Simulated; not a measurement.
# La2PdO4, PBEsol with spin-orbit coupling: a self-consistent calculation at fixed positions

Program: an electronic-structure code (development build), plane waves with its own PAW datasets. The cell is strained, with displaced atoms. It was generated, and needn't be a real material.

## Input

Lengths are in Å, energies in eV and positions fractional. Keys for the starting density, mixing and convergence are left out.

```yaml
crystal:
  lattice:
    - [4.4e-05, 3.94987, 0.000253]
    - [3.951336, 4.4e-05, 0.000975]
    - [1.974173, 1.974564, -6.147107]
  atoms:
    - { symbol: La, position: [0.370932, 0.314841, 0.331665] }
    - { symbol: La, position: [0.65667, 0.646579, 0.728071] }
    - { symbol: Pd, position: [0.029137, 0.979769, 0.007955], spin: 1, spin_axis: [0.2924, 0.29246, -0.91048] }
    - { symbol: O, position: [0.499732, 0.967074, 0.017805] }
    - { symbol: O, position: [0.990766, 0.468615, 0.014916] }
    - { symbol: O, position: [0.815575, 0.272901, 0.495364] }
    - { symbol: O, position: [0.25045, 0.767059, 0.482041] }
kpoints:
  mp_grid: { grid: [5, 5, 3], shift: [0.0, 0.0, 0.0] }
magnetization:
  noncollinear: true
  spin_orbit: true
scf:
  occupations: { method: fermi_dirac, width: 0.0496 }
hamiltonian:
  pseudopotentials: { kind: paw_fr }
  xc: pbesol
basis:
  ecutwfc: 420
```

## Result

- Free energy: -21491.9969 eV per cell, -3070.2853 eV per atom (its zero depends on the PAW datasets)
- Energy extrapolated to zero smearing: -21491.9902 eV per cell
- Valence electrons: 64
- k-points at the start of the run: 75
- Spin: spinor wavefunctions, with every site's spin moment under 0.01 μB

Electrons near each atom are the smooth valence density's integral over a sphere (radii in Å: La 1.40, Pd 1.40, O 0.95). The spheres may overlap, only waves up to 11 Å⁻¹ are summed, and the values aren't ionic charges.

| Atom | Electrons |
|---|---|
| La 1 | 8.66 |
| La 2 | 8.28 |
| Pd 3 | 17.85 |
| O 4 | 5.71 |
| O 5 | 5.70 |
| O 6 | 5.75 |
| O 7 | 5.76 |

Long-wave Fourier components of the smooth valence density, as its integral over the cell times exp(-iG·r), in electrons:

| h k l | d, Å | Re | Im |
|---|---|---|---|
| 0 0 1 | 6.148 | 10.5 | -1.84 |
| 0 1 0 | 3.762 | 7.41 | 1.02 |
| 0 1 1 | 3.761 | 6.54 | 1.53 |
| 1 0 0 | 3.761 | 8.13 | -2.01 |
| 1 0 1 | 3.760 | 4.68 | -0.63 |
| 0 0 2 | 3.074 | 23.3 | 0.85 |
| 0 1 -1 | 2.845 | 17.6 | 4.25 |
| 1 0 -1 | 2.844 | 16.5 | -0.28 |
| 0 1 2 | 2.844 | 16.8 | -1.49 |
| 1 0 2 | 2.844 | 19.6 | -6.02 |
| 1 1 1 | 2.793 | 1.42 | -1.21 |
| 1 -1 0 | 2.793 | 0.47 | -2.68 |
| 1 1 0 | 2.544 | 7.63 | -5.01 |
| 1 -1 1 | 2.543 | 7.11 | -0.48 |

This state isn't known to be the ground state.
